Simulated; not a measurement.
# Pa4, PBE: a self-consistent calculation at fixed positions

Program: an electronic-structure code (development build), plane waves with its own PAW datasets. The cell is a known structure type with other elements put in, at an estimated volume. It was generated, and needn't be a real material.

## Input

Lengths are in Å, energies in eV and positions fractional. Keys for the starting density, mixing and convergence are left out.

```yaml
crystal:
  lattice:
    - [1.650048, 2.857965, 0.0]
    - [-1.650048, 2.857965, 0.0]
    - [0.0, 0.0, 10.686842]
  atoms:
    - { symbol: Pa, position: [0.0, 0.0, 0.0] }
    - { symbol: Pa, position: [0.0, 0.0, 0.5] }
    - { symbol: Pa, position: [0.33333, 0.33334, 0.75] }
    - { symbol: Pa, position: [0.66666, 0.66667, 0.25] }
kpoints:
  mp_grid: { grid: [6, 6, 2], shift: [0.0, 0.0, 0.5] }
magnetization:
  spin_polarized: false
scf:
  occupations: { method: fermi_dirac, width: 0.0879 }
  lower_state_search: "off"
hamiltonian:
  pseudopotentials: { kind: paw }
  xc: pbe
basis:
  ecutwfc: 420
```

## Result

- Free energy: -54591.2335 eV per cell, -13647.8084 eV per atom (its zero depends on the PAW datasets)
- Energy extrapolated to zero smearing: -54591.1223 eV per cell
- Valence electrons: 52
- k-points at the start of the run: 7
- Spin: not polarised

Electrons near each atom are the smooth valence density's integral over a sphere (radii in Å: Pa 1.40). The spheres may overlap, only waves up to 11 Å⁻¹ are summed, and the values aren't ionic charges.

| Atom | Electrons |
|---|---|
| Pa 1 | 9.99 |
| Pa 2 | 9.99 |
| Pa 3 | 9.98 |
| Pa 4 | 9.98 |

Long-wave Fourier components of the smooth valence density, as its integral over the cell times exp(-iG·r), in electrons:

| h k l | d, Å | Re | Im |
|---|---|---|---|
| 0 1 0 | 2.858 | 4.29 | 0.00 |
| 1 0 0 | 2.858 | 4.29 | 0.00 |
| 1 1 0 | 2.858 | 4.29 | 0.00 |
| 0 1 1 | 2.761 | 6.87 | 0.00 |
| 0 1 -1 | 2.761 | -6.87 | 0.00 |
| 1 0 1 | 2.761 | 6.87 | 0.00 |
| 1 0 -1 | 2.761 | -6.87 | 0.00 |
| 1 1 1 | 2.761 | -6.87 | 0.00 |
| 1 1 -1 | 2.761 | 6.87 | 0.00 |
| 0 0 4 | 2.672 | 14.7 | 0.00 |
| 0 1 2 | 2.520 | 9.58 | 0.00 |
| 0 1 -2 | 2.520 | 9.58 | 0.00 |
| 1 0 2 | 2.520 | 9.58 | 0.00 |
| 1 0 -2 | 2.520 | 9.58 | 0.00 |

This state isn't known to be the ground state.
